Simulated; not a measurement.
# AgCl, RPBE: a self-consistent calculation at fixed positions

Program: an electronic-structure code (development build), plane waves with its own PAW datasets. The cell is a known structure type with other elements put in, at an estimated volume. It was generated, and needn't be a real material.

## Input

Lengths are in Å, energies in eV and positions fractional. Keys for the starting density, mixing and convergence are left out.

```yaml
crystal:
  lattice:
    - [0.0, 2.798975, 2.798975]
    - [2.798975, 0.0, 2.798975]
    - [2.798975, 2.798975, 0.0]
  atoms:
    - { symbol: Ag, position: [0.5, 0.5, 0.5] }
    - { symbol: Cl, position: [0.0, 0.0, 0.0] }
kpoints:
  mp_grid: { grid: [6, 6, 6], shift: [0.0, 0.0, 0.0] }
magnetization:
  spin_polarized: false
scf:
  occupations: { method: fermi_dirac }
  lower_state_search: "off"
hamiltonian:
  pseudopotentials: { kind: paw }
  xc: rpbe
basis:
  ecutwfc: 420
```

## Result

- Free energy: -8682.6625 eV per cell, -4341.3313 eV per atom (its zero depends on the PAW datasets)
- Energy extrapolated to zero smearing: -8682.6624 eV per cell
- Valence electrons: 26
- k-points at the start of the run: 16
- Spin: not polarised

Electrons near each atom are the smooth valence density's integral over a sphere (radii in Å: Ag 1.40, Cl 1.28). The spheres may overlap, only waves up to 11 Å⁻¹ are summed, and the values aren't ionic charges.

| Atom | Electrons |
|---|---|
| Ag 1 | 17.83 |
| Cl 2 | 6.21 |

Long-wave Fourier components of the smooth valence density, as its integral over the cell times exp(-iG·r), in electrons:

| h k l | d, Å | Re | Im |
|---|---|---|---|
| 0 0 1 | 3.232 | -9.44 | 0.00 |
| 0 1 0 | 3.232 | -9.44 | 0.00 |
| 1 0 0 | 3.232 | -9.44 | 0.00 |
| 1 1 1 | 3.232 | -9.44 | 0.00 |
| 0 1 1 | 2.799 | 15.2 | 0.00 |
| 1 0 1 | 2.799 | 15.2 | 0.00 |
| 1 1 0 | 2.799 | 15.2 | 0.00 |
| 1 2 1 | 1.979 | 9.68 | 0.00 |
| 2 1 1 | 1.979 | 9.68 | 0.00 |
| 0 1 -1 | 1.979 | 9.68 | 0.00 |
| 1 0 -1 | 1.979 | 9.68 | 0.00 |
| 1 1 2 | 1.979 | 9.68 | 0.00 |
| 1 -1 0 | 1.979 | 9.68 | 0.00 |
| 1 1 -1 | 1.688 | -5.88 | 0.00 |

This state isn't known to be the ground state.
